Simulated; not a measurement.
# KScS2, PBE: a self-consistent calculation at fixed positions

Program: an electronic-structure code (development build), plane waves with its own PAW datasets. The cell is a known structure type with other elements put in, at an estimated volume. It was generated, and needn't be a real material.

## Input

Lengths are in Å, energies in eV and positions fractional. Keys for the starting density, mixing and convergence are left out.

```yaml
crystal:
  lattice:
    - [1.996131, 3.4574, 0.0]
    - [-1.996131, 3.4574, 0.0]
    - [-1.996131, 1.152463, 7.225654]
  atoms:
    - { symbol: K, position: [0.0, 0.0, 0.0] }
    - { symbol: Sc, position: [0.5, 0.0, 0.5] }
    - { symbol: S, position: [0.2345, 0.531, 0.7035] }
    - { symbol: S, position: [0.7655, 0.469, 0.2965] }
kpoints:
  mp_grid: { grid: [5, 6, 3], shift: [0.5, 0.5, 0.5] }
magnetization:
  spin_polarized: false
scf:
  occupations: { method: fermi_dirac }
  lower_state_search: "off"
hamiltonian:
  pseudopotentials: { kind: paw }
  xc: pbe
basis:
  ecutwfc: 420
```

## Result

- Free energy: -5484.6111 eV per cell, -1371.1528 eV per atom (its zero depends on the PAW datasets)
- Energy extrapolated to zero smearing: -5484.6111 eV per cell
- Valence electrons: 32
- k-points at the start of the run: 45
- Spin: not polarised

Electrons near each atom are the smooth valence density's integral over a sphere (radii in Å: K 1.40, Sc 1.40, S 1.32). The spheres may overlap, only waves up to 11 Å⁻¹ are summed, and the values aren't ionic charges.

| Atom | Electrons |
|---|---|
| K 1 | 7.87 |
| Sc 2 | 9.30 |
| S 3 | 5.32 |
| S 4 | 5.32 |

Long-wave Fourier components of the smooth valence density, as its integral over the cell times exp(-iG·r), in electrons:

| h k l | d, Å | Re | Im |
|---|---|---|---|
| 0 0 1 | 7.226 | -4.85 | 0.00 |
| 0 0 2 | 3.613 | 7.09 | 0.00 |
| 0 1 1 | 3.414 | -0.57 | 0.00 |
| 1 1 0 | 3.414 | -0.57 | 0.00 |
| 1 0 0 | 3.414 | -0.57 | 0.00 |
| 0 1 0 | 3.294 | 6.06 | 0.00 |
| 1 0 -1 | 3.294 | 6.06 | 0.00 |
| 1 1 1 | 3.294 | 6.06 | 0.00 |
| 1 1 -1 | 2.915 | 15.7 | 0.00 |
| 0 1 2 | 2.915 | 15.7 | 0.00 |
| 1 0 1 | 2.915 | 15.7 | 0.00 |
| 0 1 -1 | 2.703 | 0.90 | 0.00 |
| 1 0 -2 | 2.703 | 0.90 | 0.00 |
| 1 1 2 | 2.703 | 0.90 | 0.00 |

This state isn't known to be the ground state.
